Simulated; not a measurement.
# Ba2Zn2P2F2, r2SCAN with spin-orbit coupling: a self-consistent calculation at fixed positions

Program: an electronic-structure code (development build), plane waves with its own PAW datasets. The cell matches entry 7203812 of the Crystallography Open Database, at 0.992 times its volume per atom.

## Input

Lengths are in Å, energies in eV and positions fractional. Keys for the starting density, mixing and convergence are left out.

```yaml
crystal:
  lattice:
    - [4.145766, 0.0, 0.0]
    - [0.0, 4.145766, 0.0]
    - [0.0, 0.0, 9.433369]
  atoms:
    - { symbol: Ba, position: [0.25, 0.25, 0.33177] }
    - { symbol: Ba, position: [0.75, 0.75, 0.66823] }
    - { symbol: Zn, position: [0.25, 0.75, 0.0] }
    - { symbol: Zn, position: [0.75, 0.25, 0.0] }
    - { symbol: P, position: [0.75, 0.75, 0.1491] }
    - { symbol: P, position: [0.25, 0.25, 0.8509] }
    - { symbol: F, position: [0.25, 0.75, 0.5] }
    - { symbol: F, position: [0.75, 0.25, 0.5] }
kpoints:
  mp_grid: { grid: [4, 4, 2], shift: [0.0, 0.0, 0.5] }
magnetization:
  noncollinear: true
  spin_orbit: true
scf:
  occupations: { method: fermi_dirac }
hamiltonian:
  pseudopotentials: { kind: paw_fr }
  xc: r2scan
basis:
  ecutwfc: 500
```

## Result

- Free energy: -21697.2377 eV per cell, -2712.1547 eV per atom (its zero depends on the PAW datasets)
- Energy extrapolated to zero smearing: -21697.2357 eV per cell
- Valence electrons: 68
- k-points at the start of the run: 6
- Spin: spinor wavefunctions, with every site's spin moment under 0.01 μB

Electrons near each atom are the smooth valence density's integral over a sphere (radii in Å: Ba 1.40, Zn 1.40, P 1.39, F 0.96). The spheres may overlap, only waves up to 11 Å⁻¹ are summed, and the values aren't ionic charges.

| Atom | Electrons |
|---|---|
| Ba 1 | 7.37 |
| Ba 2 | 7.37 |
| Zn 3 | 11.31 |
| Zn 4 | 11.31 |
| P 5 | 4.62 |
| P 6 | 4.62 |
| F 7 | 6.74 |
| F 8 | 6.74 |

Long-wave Fourier components of the smooth valence density, as its integral over the cell times exp(-iG·r), in electrons:

| h k l | d, Å | Re | Im |
|---|---|---|---|
| 0 0 1 | 9.433 | 6.02 | 0.00 |
| 0 0 2 | 4.717 | 24.7 | 0.00 |
| 0 1 1 | 3.795 | -4.00 | 0.00 |
| 0 1 -1 | 3.795 | 4.00 | 0.00 |
| 1 0 1 | 3.795 | -4.00 | 0.00 |
| 1 0 -1 | 3.795 | 4.00 | 0.00 |
| 0 0 3 | 3.144 | 9.52 | 0.00 |
| 0 1 2 | 3.114 | 10.1 | 0.00 |
| 0 1 -2 | 3.114 | -10.1 | 0.00 |
| 1 0 2 | 3.114 | 10.1 | 0.00 |
| 1 0 -2 | 3.114 | -10.1 | 0.00 |
| 1 1 0 | 2.932 | 17.5 | 0.00 |
| 1 -1 0 | 2.932 | -17.5 | 0.00 |
| 1 1 1 | 2.799 | 6.68 | 0.00 |

This state isn't known to be the ground state.
